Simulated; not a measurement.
# C4N2H4, PBE: a self-consistent calculation at fixed positions

Program: an electronic-structure code (development build), plane waves with its own PAW datasets. The system is an isolated atom, molecule or cluster in a periodic box.

## Input

Lengths are in Å, energies in eV and positions fractional. Keys for the starting density, mixing and convergence are left out.

```yaml
crystal:
  lattice:
    - [12.339412, 0.0, 0.0]
    - [0.0, 14.531792, 0.0]
    - [0.0, 0.0, 13.920158]
  atoms:
    - { symbol: C, position: [0.453928892, 0.53563825, 0.574450676] }
    - { symbol: C, position: [0.455887815, 0.58919976, 0.488913106] }
    - { symbol: "N", position: [0.506841835, 0.54811118, 0.412180612] }
    - { symbol: C, position: [0.549119636, 0.464009719, 0.420353498] }
    - { symbol: C, position: [0.539234856, 0.4127433, 0.508832099] }
    - { symbol: "N", position: [0.496053917, 0.454394313, 0.584918492] }
    - { symbol: H, position: [0.40922397, 0.570513373, 0.637246706] }
    - { symbol: H, position: [0.418491871, 0.652514765, 0.484351344] }
    - { symbol: H, position: [0.59077603, 0.433758303, 0.362753294] }
    - { symbol: H, position: [0.577996575, 0.347485235, 0.512984565] }
kpoints:
  mp_grid: { grid: [1, 1, 1], shift: [0.0, 0.0, 0.0] }
magnetization:
  spin_polarized: false
scf:
  occupations: { method: fermi_dirac }
  lower_state_search: "off"
hamiltonian:
  pseudopotentials: { kind: paw }
  xc: pbe
basis:
  ecutwfc: 420
```

## Result

- Free energy: -1833.9746 eV per cell, -183.3975 eV per atom (its zero depends on the PAW datasets)
- Energy extrapolated to zero smearing: -1833.9746 eV per cell
- Valence electrons: 30
- k-points at the start of the run: 1
- Spin: not polarised

Electrons near each atom are the smooth valence density's integral over a sphere (radii in Å: C 1.06, N 1.02, H 0.66). The spheres may overlap, only waves up to 11 Å⁻¹ are summed, and the values aren't ionic charges.

| Atom | Electrons |
|---|---|
| C 1 | 4.84 |
| C 2 | 4.75 |
| N 3 | 5.40 |
| C 4 | 4.81 |
| C 5 | 4.79 |
| N 6 | 5.54 |
| H 7 | 0.81 |
| H 8 | 0.95 |
| H 9 | 0.93 |
| H 10 | 0.91 |

Long-wave Fourier components of the smooth valence density, as its integral over the cell times exp(-iG·r), in electrons:

| h k l | d, Å | Re | Im |
|---|---|---|---|
| 0 1 0 | 14.532 | -26.6 | 0.14 |
| 0 0 1 | 13.920 | -26.2 | -0.25 |
| 1 0 0 | 12.339 | -28.0 | 0.03 |
| 0 1 1 | 10.052 | 23.7 | 0.11 |
| 0 1 -1 | 10.052 | 22.5 | -0.33 |
| 1 1 0 | 9.406 | 27.3 | -0.16 |
| 1 -1 0 | 9.406 | 22.4 | 0.06 |
| 1 0 1 | 9.234 | 26.2 | 0.23 |
| 1 0 -1 | 9.234 | 22.7 | -0.22 |
| 1 1 1 | 7.793 | -26.2 | -0.10 |
| 1 1 -1 | 7.793 | -21.5 | 0.30 |
| 1 -1 1 | 7.793 | -20.3 | -0.26 |
| 1 -1 -1 | 7.793 | -18.4 | 0.13 |
| 0 2 0 | 7.266 | 18.2 | -0.20 |

This state isn't known to be the ground state.
